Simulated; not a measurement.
# Pb6Se6, r2SCAN: a self-consistent calculation at fixed positions

Program: an electronic-structure code (development build), plane waves with its own PAW datasets. The cell is a slab in vacuum. It was generated, and needn't be a real material.

## Input

Lengths are in Å, energies in eV and positions fractional. Keys for the starting density, mixing and convergence are left out.

```yaml
crystal:
  lattice:
    - [4.257314, 0.0, 0.0]
    - [2.141597, 3.775989, 0.0]
    - [0.0, 0.0, 36.84674312]
  atoms:
    - { symbol: Pb, position: [0.081684, 0.087725, 0.23068525] }
    - { symbol: Pb, position: [0.368458, 0.405828, 0.32503539] }
    - { symbol: Pb, position: [0.773225, 0.664708, 0.42578456] }
    - { symbol: Pb, position: [0.103871, 0.95197, 0.52011901] }
    - { symbol: Pb, position: [0.409134, 0.251071, 0.62258099] }
    - { symbol: Pb, position: [0.798116, 0.567539, 0.7195151] }
    - { symbol: Se, position: [0.774534, 0.697377, 0.27282434] }
    - { symbol: Se, position: [0.1022, 0.008966, 0.36772911] }
    - { symbol: Se, position: [0.407243, 0.323893, 0.47109824] }
    - { symbol: Se, position: [0.787362, 0.598396, 0.57251279] }
    - { symbol: Se, position: [0.130383, 0.885418, 0.67002461] }
    - { symbol: Se, position: [0.469981, 0.197395, 0.76931475] }
kpoints:
  mp_grid: { grid: [5, 5, 1], shift: [0.5, 0.5, 0.0] }
magnetization:
  spin_polarized: false
scf:
  occupations: { method: fermi_dirac }
  lower_state_search: "off"
hamiltonian:
  pseudopotentials: { kind: paw }
  xc: r2scan
efield:
  axis: 3
  dipole_correction: true
basis:
  ecutwfc: 500
```

## Result

- Free energy: -104399.1833 eV per cell, -8699.9319 eV per atom (its zero depends on the PAW datasets)
- Energy extrapolated to zero smearing: -104399.0901 eV per cell
- Valence electrons: 180
- k-points at the start of the run: 13
- Spin: not polarised

Electrons near each atom are the smooth valence density's integral over a sphere (radii in Å: Pb 1.40, Se 1.40). The spheres may overlap, only waves up to 11 Å⁻¹ are summed, and the values aren't ionic charges.

| Atom | Electrons |
|---|---|
| Pb 1 | 11.90 |
| Pb 2 | 11.91 |
| Pb 3 | 11.85 |
| Pb 4 | 11.85 |
| Pb 5 | 11.86 |
| Pb 6 | 11.83 |
| Se 7 | 15.02 |
| Se 8 | 15.01 |
| Se 9 | 15.03 |
| Se 10 | 14.96 |
| Se 11 | 14.99 |
| Se 12 | 14.73 |

Long-wave Fourier components of the smooth valence density, as its integral over the cell times exp(-iG·r), in electrons:

| h k l | d, Å | Re | Im |
|---|---|---|---|
| 0 0 1 | 36.847 | -92.3 | -0.97 |
| 0 0 2 | 18.423 | -28.2 | 0.39 |
| 0 0 3 | 12.282 | 22.4 | 1.41 |
| 0 0 4 | 9.212 | 23.7 | -1.13 |
| 0 0 5 | 7.369 | -5.45 | -2.75 |
| 0 0 6 | 6.141 | -14.5 | 4.56 |
| 0 0 7 | 5.264 | -8.72 | -1.23 |
| 0 0 8 | 4.606 | 11.9 | 2.71 |
| 0 0 9 | 4.094 | 15.9 | -14.0 |
| 0 1 0 | 3.776 | 2.02 | -1.08 |
| 0 1 1 | 3.756 | 11.2 | -6.64 |
| 0 1 -1 | 3.756 | -2.60 | -1.72 |
| 1 1 0 | 3.714 | -12.1 | -1.14 |
| 1 0 0 | 3.703 | 5.95 | -5.16 |

This state isn't known to be the ground state.
